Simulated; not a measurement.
# Mg24Pt8, r2SCAN: a self-consistent calculation at fixed positions

Program: an electronic-structure code (development build), plane waves with its own PAW datasets. The cell is disordered. It was generated, and needn't be a real material.

## Input

Lengths are in Å, energies in eV and positions fractional. Keys for the starting density, mixing and convergence are left out.

```yaml
crystal:
  lattice:
    - [8.489074, -0.18339, -0.463391]
    - [-0.135296, 8.934011, 0.564537]
    - [0.568334, 0.640443, 8.436198]
  atoms:
    - { symbol: Mg, position: [0.112748, 0.630193, 0.263896] }
    - { symbol: Mg, position: [0.373106, 0.969597, 0.090538] }
    - { symbol: Mg, position: [0.936293, 0.270293, 0.810008] }
    - { symbol: Mg, position: [0.691784, 0.878017, 0.197837] }
    - { symbol: Mg, position: [0.992098, 0.552546, 0.986724] }
    - { symbol: Mg, position: [0.603042, 0.724596, 0.953168] }
    - { symbol: Mg, position: [0.232495, 0.363044, 0.956552] }
    - { symbol: Mg, position: [0.310571, 0.43251, 0.433513] }
    - { symbol: Pt, position: [0.985733, 0.818943, 0.453114] }
    - { symbol: Pt, position: [0.031379, 0.121445, 0.442856] }
    - { symbol: Pt, position: [0.730138, 0.015258, 0.461337] }
    - { symbol: Pt, position: [0.50284, 0.983745, 0.791821] }
    - { symbol: Pt, position: [0.805039, 0.991511, 0.902537] }
    - { symbol: Pt, position: [0.22299, 0.226358, 0.689933] }
    - { symbol: Pt, position: [0.34466, 0.221763, 0.233064] }
    - { symbol: Pt, position: [0.182544, 0.704558, 0.680589] }
    - { symbol: Mg, position: [0.480973, 0.17895, 0.521842] }
    - { symbol: Mg, position: [0.940258, 0.20913, 0.137136] }
    - { symbol: Mg, position: [0.418492, 0.720761, 0.312723] }
    - { symbol: Mg, position: [0.791735, 0.585454, 0.237218] }
    - { symbol: Mg, position: [0.281239, 0.703376, 0.983909] }
    - { symbol: Mg, position: [0.864853, 0.751205, 0.752917] }
    - { symbol: Mg, position: [0.284664, 0.941906, 0.461653] }
    - { symbol: Mg, position: [0.449448, 0.547857, 0.686256] }
    - { symbol: Mg, position: [0.018232, 0.484248, 0.556111] }
    - { symbol: Mg, position: [0.705105, 0.400235, 0.550955] }
    - { symbol: Mg, position: [0.663251, 0.296097, 0.262437] }
    - { symbol: Mg, position: [0.016611, 0.912186, 0.136703] }
    - { symbol: Mg, position: [0.714321, 0.472603, 0.855253] }
    - { symbol: Mg, position: [0.682052, 0.709005, 0.496653] }
    - { symbol: Mg, position: [0.113755, 0.947808, 0.823841] }
    - { symbol: Mg, position: [0.594816, 0.192627, 0.980398] }
kpoints:
  mp_grid: { grid: [2, 2, 2], shift: [0.5, 0.0, 0.5] }
magnetization:
  spin_polarized: false
scf:
  occupations: { method: fermi_dirac, width: 0.1322 }
  lower_state_search: "off"
hamiltonian:
  pseudopotentials: { kind: paw }
  xc: r2scan
basis:
  ecutwfc: 500
```

## Result

- Free energy: -146527.6293 eV per cell, -4578.9884 eV per atom (its zero depends on the PAW datasets)
- Energy extrapolated to zero smearing: -146527.2554 eV per cell
- Valence electrons: 384
- k-points at the start of the run: 4
- Spin: not polarised

Electrons near each atom are the smooth valence density's integral over a sphere (radii in Å: Mg 1.40, Pt 1.40). The spheres may overlap, only waves up to 11 Å⁻¹ are summed, and the values aren't ionic charges.

| Atom | Electrons |
|---|---|
| Mg 1 | 9.17 |
| Mg 2 | 9.07 |
| Mg 3 | 9.09 |
| Mg 4 | 9.11 |
| Mg 5 | 9.09 |
| Mg 6 | 9.07 |
| Mg 7 | 8.94 |
| Mg 8 | 9.07 |
| Pt 9 | 17.05 |
| Pt 10 | 16.83 |
| Pt 11 | 16.88 |
| Pt 12 | 16.88 |
| Pt 13 | 17.04 |
| Pt 14 | 16.96 |
| Pt 15 | 16.94 |
| Pt 16 | 17.03 |
| Mg 17 | 9.20 |
| Mg 18 | 8.91 |
| Mg 19 | 9.06 |
| Mg 20 | 9.03 |
| Mg 21 | 9.08 |
| Mg 22 | 9.11 |
| Mg 23 | 8.96 |
| Mg 24 | 8.99 |
| Mg 25 | 8.99 |
| Mg 26 | 9.06 |
| Mg 27 | 9.03 |
| Mg 28 | 9.04 |
| Mg 29 | 9.15 |
| Mg 30 | 9.15 |
| Mg 31 | 9.02 |
| Mg 32 | 9.01 |

Long-wave Fourier components of the smooth valence density, as its integral over the cell times exp(-iG·r), in electrons:

| h k l | d, Å | Re | Im |
|---|---|---|---|
| 0 1 0 | 8.861 | 36.6 | 6.96 |
| 1 0 0 | 8.496 | 17.3 | -2.84 |
| 0 0 1 | 8.398 | -21.0 | 12.3 |
| 0 1 1 | 6.563 | -3.30 | -3.42 |
| 1 -1 0 | 6.265 | 5.91 | -3.26 |
| 1 0 1 | 6.023 | -4.61 | 13.0 |
| 1 1 0 | 6.008 | -12.4 | 26.2 |
| 1 0 -1 | 5.923 | -16.5 | 7.79 |
| 0 1 -1 | 5.715 | 7.22 | 6.19 |
| 1 -1 -1 | 5.240 | -12.5 | 21.5 |
| 1 1 1 | 5.149 | -2.37 | -12.7 |
| 1 -1 1 | 4.829 | -28.5 | 5.31 |
| 1 1 -1 | 4.660 | -14.6 | -6.45 |
| 0 2 0 | 4.430 | -13.1 | -11.4 |

This state isn't known to be the ground state.
